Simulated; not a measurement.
# Sn2Ti2Pt2, PBE0: a self-consistent calculation at fixed positions

Program: an electronic-structure code (development build), plane waves with its own PAW datasets. The cell is strained, with displaced atoms. It was generated, and needn't be a real material.

## Input

Lengths are in Å, energies in eV and positions fractional. Keys for the starting density, mixing and convergence are left out.

```yaml
crystal:
  lattice:
    - [-3.04478, 0.000195, 3.040656]
    - [3.049145, -0.001703, 3.04502]
    - [-0.001898, 6.092257, -0.001508]
  atoms:
    - { symbol: Sn, position: [0.965306, 0.969572, 0.502819] }
    - { symbol: Sn, position: [0.530755, 0.494759, 0.997306] }
    - { symbol: Ti, position: [0.984815, 0.00315, 0.009134] }
    - { symbol: Ti, position: [0.50652, 0.482664, 0.502005] }
    - { symbol: Pt, position: [0.996197, 0.523195, 0.245772] }
    - { symbol: Pt, position: [0.510555, 0.958628, 0.765776] }
kpoints:
  mp_grid: { grid: [3, 3, 2], shift: [0, 0, 0] }
magnetization:
  spin_polarized: false
scf:
  occupations: { method: fermi_dirac, width: 0.0107 }
hamiltonian:
  pseudopotentials: { kind: paw }
  xc: pbe0
basis:
  ecutwfc: 420
```

## Result

The hybrid ran on the mesh above. Its free energy and density were then corrected to a 4×4×3 mesh, by adding the change that a PBE run showed between the two meshes.

- Free energy: -42103.1935 eV per cell, -7017.1989 eV per atom (its zero depends on the PAW datasets)
- Valence electrons: 88
- k-points at the start of the run: 10
- Spin: not polarised

Electrons near each atom are the smooth valence density's integral over a sphere (radii in Å: Sn 1.40, Ti 1.40, Pt 1.40). The spheres may overlap, only waves up to 11 Å⁻¹ are summed, and the values aren't ionic charges.

| Atom | Electrons |
|---|---|
| Sn 1 | 12.59 |
| Sn 2 | 12.67 |
| Ti 3 | 10.95 |
| Ti 4 | 10.82 |
| Pt 5 | 17.47 |
| Pt 6 | 17.47 |

Long-wave Fourier components of the smooth valence density, as the integral over the cell of the density times exp(-iG·r), in electrons:

| h k l | d, Å | Re | Im |
|---|---|---|---|
| 0 0 1 | 6.092 | 1.99 | -0.12 |
| 0 1 0 | 4.309 | -0.45 | 6.14 |
| 1 0 0 | 4.303 | -0.06 | 6.77 |
| 0 1 -1 | 3.519 | 0.05 | -24.6 |
| 0 1 1 | 3.517 | -2.73 | 22.6 |
| 1 0 1 | 3.515 | -3.44 | -24.9 |
| 1 0 -1 | 3.515 | -2.33 | 25.6 |
| 1 -1 0 | 3.047 | 9.43 | -0.20 |
| 0 0 2 | 3.046 | 9.21 | 0.55 |
| 1 1 0 | 3.043 | 8.49 | 2.22 |
| 1 -1 1 | 2.726 | -6.15 | 0.53 |
| 1 -1 -1 | 2.724 | 3.45 | -0.24 |
| 1 1 -1 | 2.723 | -3.77 | -4.31 |
| 1 1 1 | 2.722 | 2.35 | -4.10 |

This state isn't known to be the ground state.
